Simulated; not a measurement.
# Pt2Sn4AuPbTb, a composed functional +U: a self-consistent calculation at fixed positions

Program: an electronic-structure code (development build), plane waves with its own PAW datasets. The cell is a stack of two films. It was generated, and needn't be a real material.

## Input

Lengths are in Å, energies in eV and positions fractional. Keys for the starting density, mixing and convergence are left out.

```yaml
crystal:
  lattice:
    - [4.625987, 0.007893, 0.032362]
    - [2.306158, -4.242365, 0.003385]
    - [0.082921, 0.037859, 11.975025]
  atoms:
    - { symbol: Pt, position: [0.598995, 0.796322, 0.143296] }
    - { symbol: Pt, position: [0.940722, 0.174786, 0.439808] }
    - { symbol: Sn, position: [0.974857, 0.123915, 0.225008] }
    - { symbol: Sn, position: [0.243837, 0.460335, 0.52071] }
    - { symbol: Sn, position: [0.263608, 0.436845, 0.07767] }
    - { symbol: Sn, position: [0.654911, 0.775379, 0.365763] }
    - { symbol: Au, position: [0.769785, 0.981813, 0.783577] }
    - { symbol: Pb, position: [0.403134, 0.647859, 0.704978] }
    - { symbol: Tb, position: [0.033477, 0.353063, 0.865564] }
kpoints:
  mp_grid: { grid: [5, 4, 2], shift: [0.0, 0.0, 0.5] }
magnetization:
  spin_polarized: true
scf:
  occupations: { method: fermi_dirac }
hamiltonian:
  pseudopotentials: { kind: paw }
  xc: { exchange: pbe, correlation: lda }
  hubbard:
    projectors: all-electron-ortho-atomic
    sites: [{ species: Tb, l: f, u_eff: 5.11 }]
basis:
  ecutwfc: 420
```

## Result

- Free energy: -84818.5518 eV per cell, -9424.2835 eV per atom (its zero depends on the PAW datasets)
- Energy extrapolated to zero smearing: -84818.4668 eV per cell
- Valence electrons: 144
- k-points at the start of the run: 20
- Spin: collinear
- Total spin moment of the cell: about 6.2 μB

Electrons near each atom are the smooth valence density's integral over a sphere (radii in Å: Pt 1.40, Sn 1.40, Au 1.40, Pb 1.40, Tb 1.40). The spheres may overlap, only waves up to 11 Å⁻¹ are summed, and the values aren't ionic charges. The spin moments are the program's own, from other spheres that don't overlap.

| Atom | Electrons | Spin moment, μB |
|---|---|---|
| Pt 1 | 17.01 | 0.01 |
| Pt 2 | 17.08 | 0.01 |
| Sn 3 | 12.33 | 0.00 |
| Sn 4 | 12.34 | 0.00 |
| Sn 5 | 12.32 | 0.01 |
| Sn 6 | 12.29 | 0.00 |
| Au 7 | 18.00 | -0.01 |
| Pb 8 | 12.24 | 0.00 |
| Tb 9 | 16.75 | 6.05 |

Eigenvalues of the Hubbard occupation matrices (spin up; spin down):

- Tb 9 4f: 1.00 1.00 1.00 1.00 1.00 1.00 1.00; 0.00 0.01 0.01 0.01 0.01 0.02 1.00

Long-wave Fourier components of the smooth valence density, as its integral over the cell times exp(-iG·r), in electrons:

| h k l | d, Å | Re | Im |
|---|---|---|---|
| 0 0 1 | 11.974 | -1.41 | -3.45 |
| 0 0 2 | 5.987 | -13.6 | 7.33 |
| 0 1 0 | 4.246 | -0.09 | -4.32 |
| 1 0 0 | 4.068 | 12.8 | 8.60 |
| 1 1 0 | 4.057 | -8.64 | -5.76 |
| 0 1 -1 | 4.010 | -6.61 | 9.76 |
| 0 1 1 | 3.994 | 1.12 | -6.81 |
| 0 0 3 | 3.991 | -35.0 | -31.0 |
| 1 0 1 | 3.869 | 2.91 | 1.90 |
| 1 1 1 | 3.853 | -37.2 | 7.36 |
| 1 0 -1 | 3.834 | -8.38 | -4.38 |
| 1 1 -1 | 3.831 | 1.79 | -3.35 |
| 0 1 -2 | 3.474 | -40.9 | -25.4 |
| 0 1 2 | 3.454 | -5.33 | -6.09 |

This state isn't known to be the ground state. An open f shell has many self-consistent states, and a run often ends in a higher one.
